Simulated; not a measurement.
# Cd2Cr4O8, RPBE: a self-consistent calculation at fixed positions

Program: an electronic-structure code (development build), plane waves with its own PAW datasets. The cell is strained, with displaced atoms. It was generated, and needn't be a real material.

## Input

Lengths are in Å, energies in eV and positions fractional. Keys for the starting density, mixing and convergence are left out.

```yaml
crystal:
  lattice:
    - [-0.036891, 4.323383, 4.324299]
    - [4.284238, -0.006751, 4.294159]
    - [4.281173, 4.290178, -0.003685]
  atoms:
    - { symbol: Cd, position: [0.986696, 0.99485, 0.022899] }
    - { symbol: Cd, position: [0.26455, 0.219006, 0.261096] }
    - { symbol: Cr, position: [0.63333, 0.595357, 0.644694] }
    - { symbol: Cr, position: [0.139762, 0.609522, 0.651883] }
    - { symbol: Cr, position: [0.626593, 0.596645, 0.136769] }
    - { symbol: Cr, position: [0.614048, 0.121408, 0.622486] }
    - { symbol: O, position: [0.386851, 0.3724, 0.395051] }
    - { symbol: O, position: [0.414421, 0.862015, 0.871745] }
    - { symbol: O, position: [0.387396, 0.409274, 0.856367] }
    - { symbol: O, position: [0.845859, 0.420157, 0.838993] }
    - { symbol: O, position: [0.852561, 0.360198, 0.372923] }
    - { symbol: O, position: [0.846604, 0.88095, 0.858697] }
    - { symbol: O, position: [0.346387, 0.861911, 0.400393] }
    - { symbol: O, position: [0.878357, 0.877921, 0.409858] }
kpoints:
  mp_grid: { grid: [4, 4, 4], shift: [0.0, 0.0, 0.0] }
magnetization:
  spin_polarized: false
scf:
  occupations: { method: methfessel_paxton, width: 0.0169 }
  lower_state_search: "off"
hamiltonian:
  pseudopotentials: { kind: paw }
  xc: rpbe
basis:
  ecutwfc: 420
```

## Result

- Free energy: -34602.8223 eV per cell, -2471.6302 eV per atom (its zero depends on the PAW datasets)
- Energy extrapolated to zero smearing: -34602.8222 eV per cell
- Valence electrons: 144
- k-points at the start of the run: 36
- Spin: not polarised

Electrons near each atom are the smooth valence density's integral over a sphere (radii in Å: Cd 1.40, Cr 1.40, O 0.95). The spheres may overlap, only waves up to 11 Å⁻¹ are summed, and the values aren't ionic charges.

| Atom | Electrons |
|---|---|
| Cd 1 | 19.16 |
| Cd 2 | 19.64 |
| Cr 3 | 14.08 |
| Cr 4 | 13.65 |
| Cr 5 | 13.60 |
| Cr 6 | 13.88 |
| O 7 | 5.73 |
| O 8 | 5.68 |
| O 9 | 5.75 |
| O 10 | 5.76 |
| O 11 | 5.69 |
| O 12 | 5.68 |
| O 13 | 5.79 |
| O 14 | 5.72 |

Long-wave Fourier components of the smooth valence density, as the integral over the cell of the density times exp(-iG·r), in electrons:

| h k l | d, Å | Re | Im |
|---|---|---|---|
| 1 0 0 | 5.012 | -4.74 | 3.05 |
| 0 1 0 | 4.966 | -1.31 | -1.22 |
| 0 0 1 | 4.961 | -2.86 | 2.43 |
| 1 1 1 | 4.955 | -3.17 | -3.55 |
| 1 1 0 | 4.311 | 4.78 | 0.56 |
| 1 0 1 | 4.310 | -1.06 | 1.01 |
| 0 1 1 | 4.301 | -4.99 | -3.67 |
| 1 -1 0 | 3.059 | 27.0 | -5.87 |
| 2 1 1 | 3.057 | 27.8 | 4.78 |
| 1 0 -1 | 3.057 | 26.9 | 5.16 |
| 0 1 -1 | 3.039 | 26.9 | 11.2 |
| 1 2 1 | 3.033 | 26.2 | -0.09 |
| 1 1 2 | 3.030 | 26.8 | 0.27 |
| 2 0 1 | 2.611 | 27.7 | 19.2 |

This state isn't known to be the ground state. Spin polarisation was switched off, and a magnetic state may lie much lower.
